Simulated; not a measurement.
# Ta4Te8Ni4, PBE: a self-consistent calculation at fixed positions

Program: an electronic-structure code (development build), plane waves with its own PAW datasets. The cell is a known structure type with other elements put in, then strained and with its atoms displaced. It was generated, and needn't be a real material.

## Input

Lengths are in Å, energies in eV and positions fractional. Keys for the starting density, mixing and convergence are left out.

```yaml
crystal:
  lattice:
    - [8.203412, 0.11729, -0.011402]
    - [0.090134, 6.429359, 0.012793]
    - [-3.544744, -0.036334, 7.053789]
  atoms:
    - { symbol: Ta, position: [0.517153, 0.478056, 0.176582] }
    - { symbol: Ta, position: [0.51826, 0.992218, 0.284979] }
    - { symbol: Ta, position: [0.508869, 0.491512, 0.801042] }
    - { symbol: Ta, position: [0.49225, 0.000737, 0.706584] }
    - { symbol: Te, position: [0.184641, 0.766998, 0.111589] }
    - { symbol: Te, position: [0.820582, 0.279329, 0.421282] }
    - { symbol: Te, position: [0.821278, 0.261678, 0.918183] }
    - { symbol: Te, position: [0.197639, 0.78267, 0.594695] }
    - { symbol: Te, position: [0.733903, 0.74468, 0.625655] }
    - { symbol: Te, position: [0.277117, 0.233755, 0.863955] }
    - { symbol: Te, position: [0.276746, 0.249143, 0.359274] }
    - { symbol: Te, position: [0.736727, 0.765926, 0.134797] }
    - { symbol: Ni, position: [0.39264, 0.617301, 0.427707] }
    - { symbol: Ni, position: [0.587225, 0.132913, 0.039123] }
    - { symbol: Ni, position: [0.593294, 0.346339, 0.517153] }
    - { symbol: Ni, position: [0.393724, 0.844892, 0.946523] }
kpoints:
  mp_grid: { grid: [3, 3, 3], shift: [0.0, 0.5, 0.0] }
magnetization:
  spin_polarized: false
scf:
  occupations: { method: fermi_dirac }
  lower_state_search: "off"
hamiltonian:
  pseudopotentials: { kind: paw }
  xc: pbe
basis:
  ecutwfc: 420
```

## Result

- Free energy: -118931.3631 eV per cell, -7433.2102 eV per atom (its zero depends on the PAW datasets)
- Energy extrapolated to zero smearing: -118931.2300 eV per cell
- Valence electrons: 252
- k-points at the start of the run: 14
- Spin: not polarised

Electrons near each atom are the smooth valence density's integral over a sphere (radii in Å: Ta 1.40, Te 1.40, Ni 1.38). The spheres may overlap, only waves up to 11 Å⁻¹ are summed, and the values aren't ionic charges.

| Atom | Electrons |
|---|---|
| Ta 1 | 11.25 |
| Ta 2 | 11.21 |
| Ta 3 | 11.14 |
| Ta 4 | 11.23 |
| Te 5 | 14.17 |
| Te 6 | 14.26 |
| Te 7 | 14.14 |
| Te 8 | 14.26 |
| Te 9 | 14.12 |
| Te 10 | 14.28 |
| Te 11 | 14.23 |
| Te 12 | 14.23 |
| Ni 13 | 17.99 |
| Ni 14 | 18.32 |
| Ni 15 | 18.20 |
| Ni 16 | 18.12 |

Long-wave Fourier components of the smooth valence density, as its integral over the cell times exp(-iG·r), in electrons:

| h k l | d, Å | Re | Im |
|---|---|---|---|
| 1 0 0 | 7.323 | -85.6 | -0.86 |
| 0 0 1 | 7.049 | 2.11 | -5.51 |
| 1 0 -1 | 6.847 | -4.46 | -2.23 |
| 0 1 0 | 6.427 | 1.96 | -2.79 |
| 1 1 0 | 4.897 | 24.8 | -1.79 |
| 1 -1 0 | 4.767 | -24.2 | -9.51 |
| 0 1 1 | 4.759 | 28.8 | 6.86 |
| 0 1 -1 | 4.740 | 28.2 | -2.65 |
| 1 1 -1 | 4.737 | -32.0 | 1.71 |
| 1 -1 -1 | 4.637 | -26.9 | 3.50 |
| 1 0 1 | 4.218 | -1.36 | 1.36 |
| 2 0 -1 | 4.088 | 10.7 | 0.46 |
| 1 0 -2 | 3.945 | -31.0 | 14.8 |
| 2 0 0 | 3.661 | -21.1 | 3.93 |

This state isn't known to be the ground state.
